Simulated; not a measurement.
# Ag4Sb4S8, r2SCAN: a self-consistent calculation at fixed positions

Program: an electronic-structure code (development build), plane waves with its own PAW datasets. The cell is a slab in vacuum. It was generated, and needn't be a real material.

## Input

Lengths are in Å, energies in eV and positions fractional. Keys for the starting density, mixing and convergence are left out.

```yaml
crystal:
  lattice:
    - [4.512758, 0.0, 0.0]
    - [-1.63142, 6.2722, 0.0]
    - [0.0, 0.0, 20.049475]
  atoms:
    - { symbol: Ag, position: [0.101257, 0.092992, 0.170413] }
    - { symbol: Ag, position: [0.291376, 0.237282, 0.507144] }
    - { symbol: Ag, position: [0.564127, 0.050056, 0.016569] }
    - { symbol: Ag, position: [0.643032, 0.157956, 0.342996] }
    - { symbol: Sb, position: [0.498247, 0.751695, 0.582511] }
    - { symbol: Sb, position: [0.408614, 0.622327, 0.280673] }
    - { symbol: Sb, position: [0.764367, 0.514852, 0.116047] }
    - { symbol: Sb, position: [0.891761, 0.613646, 0.418333] }
    - { symbol: S, position: [0.763236, 0.548884, 0.528771] }
    - { symbol: S, position: [0.884436, 0.401072, 0.22733] }
    - { symbol: S, position: [0.580149, 0.782429, 0.151467] }
    - { symbol: S, position: [0.411096, 0.908483, 0.46983] }
    - { symbol: S, position: [0.308501, 0.257999, 0.081372] }
    - { symbol: S, position: [0.099598, 0.393067, 0.395647] }
    - { symbol: S, position: [0.038558, 0.055908, 0.620374] }
    - { symbol: S, position: [0.234081, 0.971362, 0.301643] }
kpoints:
  mp_grid: { grid: [4, 3, 1], shift: [0.0, 0.5, 0.0] }
magnetization:
  spin_polarized: false
scf:
  occupations: { method: fermi_dirac }
  lower_state_search: "off"
hamiltonian:
  pseudopotentials: { kind: paw }
  xc: r2scan
basis:
  ecutwfc: 500
```

## Result

- Free energy: -63654.3457 eV per cell, -3978.3966 eV per atom (its zero depends on the PAW datasets)
- Energy extrapolated to zero smearing: -63654.2871 eV per cell
- Valence electrons: 184
- k-points at the start of the run: 7
- Spin: not polarised

Electrons near each atom are the smooth valence density's integral over a sphere (radii in Å: Ag 1.40, Sb 1.40, S 1.32). The spheres may overlap, only waves up to 11 Å⁻¹ are summed, and the values aren't ionic charges.

| Atom | Electrons |
|---|---|
| Ag 1 | 18.17 |
| Ag 2 | 18.02 |
| Ag 3 | 17.90 |
| Ag 4 | 18.29 |
| Sb 5 | 13.01 |
| Sb 6 | 12.82 |
| Sb 7 | 13.28 |
| Sb 8 | 13.65 |
| S 9 | 5.62 |
| S 10 | 5.35 |
| S 11 | 5.44 |
| S 12 | 5.30 |
| S 13 | 5.60 |
| S 14 | 5.91 |
| S 15 | 5.06 |
| S 16 | 5.50 |

Long-wave Fourier components of the smooth valence density, as the integral over the cell of the density times exp(-iG·r), in electrons:

| h k l | d, Å | Re | Im |
|---|---|---|---|
| 0 0 1 | 20.049 | -32.1 | -76.2 |
| 0 0 2 | 10.025 | 25.3 | -21.3 |
| 0 0 3 | 6.683 | -7.96 | -4.77 |
| 0 1 0 | 6.272 | 11.6 | -17.5 |
| 0 1 1 | 5.986 | 1.70 | -3.74 |
| 0 1 -1 | 5.986 | 28.4 | -9.65 |
| 0 1 2 | 5.317 | 9.73 | -15.2 |
| 0 1 -2 | 5.317 | 2.14 | 0.08 |
| 0 0 4 | 5.012 | -4.03 | -18.6 |
| 0 1 3 | 4.574 | 3.71 | 9.80 |
| 0 1 -3 | 4.574 | 29.1 | -5.08 |
| 1 0 0 | 4.367 | -23.4 | 1.26 |
| 1 0 1 | 4.267 | 5.28 | 12.2 |
| 1 0 -1 | 4.267 | -4.69 | 14.4 |

This state isn't known to be the ground state.
